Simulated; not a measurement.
# FBe, r2SCAN: a self-consistent calculation at fixed positions

Program: an electronic-structure code (development build), plane waves with its own PAW datasets. The system is an isolated atom, molecule or cluster in a periodic box.

## Input

Lengths are in Å, energies in eV and positions fractional. Keys for the starting density, mixing and convergence are left out.

```yaml
crystal:
  lattice:
    - [10.178352, 0.0, 0.0]
    - [0.0, 10.178352, 0.0]
    - [0.0, 0.0, 10.178352]
  atoms:
    - { symbol: F, position: [0.5, 0.5, 0.422463106], spin: 0.5 }
    - { symbol: Be, position: [0.5, 0.5, 0.577536894], spin: 0.5 }
kpoints:
  mp_grid: { grid: [1, 1, 1], shift: [0.0, 0.0, 0.0] }
magnetization:
  spin_polarized: true
scf:
  occupations: { method: fermi_dirac, width: 0.0199 }
hamiltonian:
  pseudopotentials: { kind: paw }
  xc: r2scan
basis:
  ecutwfc: 500
```

## Result

- Free energy: -901.3763 eV per cell, -450.6881 eV per atom (its zero depends on the PAW datasets)
- Energy extrapolated to zero smearing: -901.3763 eV per cell
- Valence electrons: 9
- k-points at the start of the run: 1
- Spin: collinear
- Total spin moment of the cell: about 1.0 μB

Electrons near each atom are the smooth valence density's integral over a sphere (radii in Å: F 0.96, Be 1.31). The spheres may overlap, only waves up to 11 Å⁻¹ are summed, and the values aren't ionic charges. The spin moments are the program's own, from other spheres that don't overlap.

| Atom | Electrons | Spin moment, μB |
|---|---|---|
| F 1 | 6.70 | 0.01 |
| Be 2 | 2.00 | 0.11 |

Long-wave Fourier components of the smooth valence density, as its integral over the cell times exp(-iG·r), in electrons:

| h k l | d, Å | Re | Im |
|---|---|---|---|
| 0 0 1 | 10.178 | -7.52 | -2.64 |
| 0 1 0 | 10.178 | -8.62 | 0.00 |
| 1 0 0 | 10.178 | -8.62 | 0.00 |
| 0 1 1 | 7.197 | 7.23 | 2.63 |
| 0 1 -1 | 7.197 | 7.23 | -2.63 |
| 1 0 1 | 7.197 | 7.23 | 2.63 |
| 1 0 -1 | 7.197 | 7.23 | -2.63 |
| 1 1 0 | 7.197 | 8.28 | 0.00 |
| 1 -1 0 | 7.197 | 8.28 | 0.00 |
| 1 1 1 | 5.877 | -6.96 | -2.61 |
| 1 1 -1 | 5.877 | -6.96 | 2.61 |
| 1 -1 1 | 5.877 | -6.96 | -2.61 |
| 1 -1 -1 | 5.877 | -6.96 | 2.61 |
| 0 0 2 | 5.089 | 4.12 | 4.74 |

This state isn't known to be the ground state.
